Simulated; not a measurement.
# H3Al6, B3LYP: a self-consistent calculation at fixed positions

Program: an electronic-structure code (development build), plane waves with its own PAW datasets. The cell is a known structure type with other elements put in, then strained and with its atoms displaced. It was generated, and needn't be a real material.

## Input

Lengths are in Å, energies in eV and positions fractional. Keys for the starting density, mixing and convergence are left out.

```yaml
crystal:
  lattice:
    - [4.175971, 0.055263, 0.065029]
    - [-2.040126, 3.857807, -0.050054]
    - [0.090583, -0.028211, 5.862647]
  atoms:
    - { symbol: H, position: [0.553598, 0.491451, 0.219292] }
    - { symbol: H, position: [0.021796, 0.578306, 0.771228] }
    - { symbol: H, position: [0.447218, 0.998803, 0.530925] }
    - { symbol: Al, position: [0.860398, 0.184725, 0.150244] }
    - { symbol: Al, position: [0.591356, 0.801241, 0.812918] }
    - { symbol: Al, position: [0.800785, 0.581407, 0.533778] }
    - { symbol: Al, position: [0.18382, 0.822227, 0.110026] }
    - { symbol: Al, position: [0.365887, 0.229997, 0.849253] }
    - { symbol: Al, position: [0.107353, 0.285844, 0.503389] }
kpoints:
  mp_grid: { grid: [3, 3, 2], shift: [0, 0, 0] }
magnetization:
  spin_polarized: false
scf:
  occupations: { method: fermi_dirac }
hamiltonian:
  pseudopotentials: { kind: paw }
  xc: b3lyp
basis:
  ecutwfc: 420
```

## Result

The hybrid ran on the mesh above. Its free energy and density were then corrected to a 5×5×3 mesh, by adding the change that a BLYP run showed between the two meshes.

- Free energy: -3285.7285 eV per cell, -365.0809 eV per atom (its zero depends on the PAW datasets)
- Valence electrons: 21
- k-points at the start of the run: 10
- Spin: not polarised

Electrons near each atom are the smooth valence density's integral over a sphere (radii in Å: H 0.66, Al 1.40). The spheres may overlap, only waves up to 11 Å⁻¹ are summed, and the values aren't ionic charges.

| Atom | Electrons |
|---|---|
| H 1 | 0.61 |
| H 2 | 0.69 |
| H 3 | 0.62 |
| Al 4 | 2.58 |
| Al 5 | 2.78 |
| Al 6 | 2.75 |
| Al 7 | 2.57 |
| Al 8 | 2.79 |
| Al 9 | 2.64 |

Long-wave Fourier components of the smooth valence density, as its integral over the cell times exp(-iG·r), in electrons:

| h k l | d, Å | Re | Im |
|---|---|---|---|
| 0 0 1 | 5.860 | 0.13 | 1.23 |
| 0 1 0 | 3.884 | -0.51 | -0.32 |
| 1 0 0 | 3.717 | 0.00 | -0.12 |
| 1 -1 0 | 3.638 | -0.24 | -0.48 |
| 0 1 -1 | 3.253 | 1.16 | 0.47 |
| 0 1 1 | 3.223 | -0.22 | 0.28 |
| 1 0 1 | 3.172 | 0.16 | -0.57 |
| 1 -1 1 | 3.136 | 0.29 | -0.26 |
| 1 0 -1 | 3.107 | -0.48 | -0.22 |
| 1 -1 -1 | 3.047 | -0.01 | 0.45 |
| 0 0 2 | 2.930 | -0.25 | -0.74 |
| 0 1 -2 | 2.350 | 1.64 | -0.12 |
| 0 1 2 | 2.328 | 1.58 | -0.34 |
| 1 0 2 | 2.327 | -0.42 | 0.02 |

This state isn't known to be the ground state.
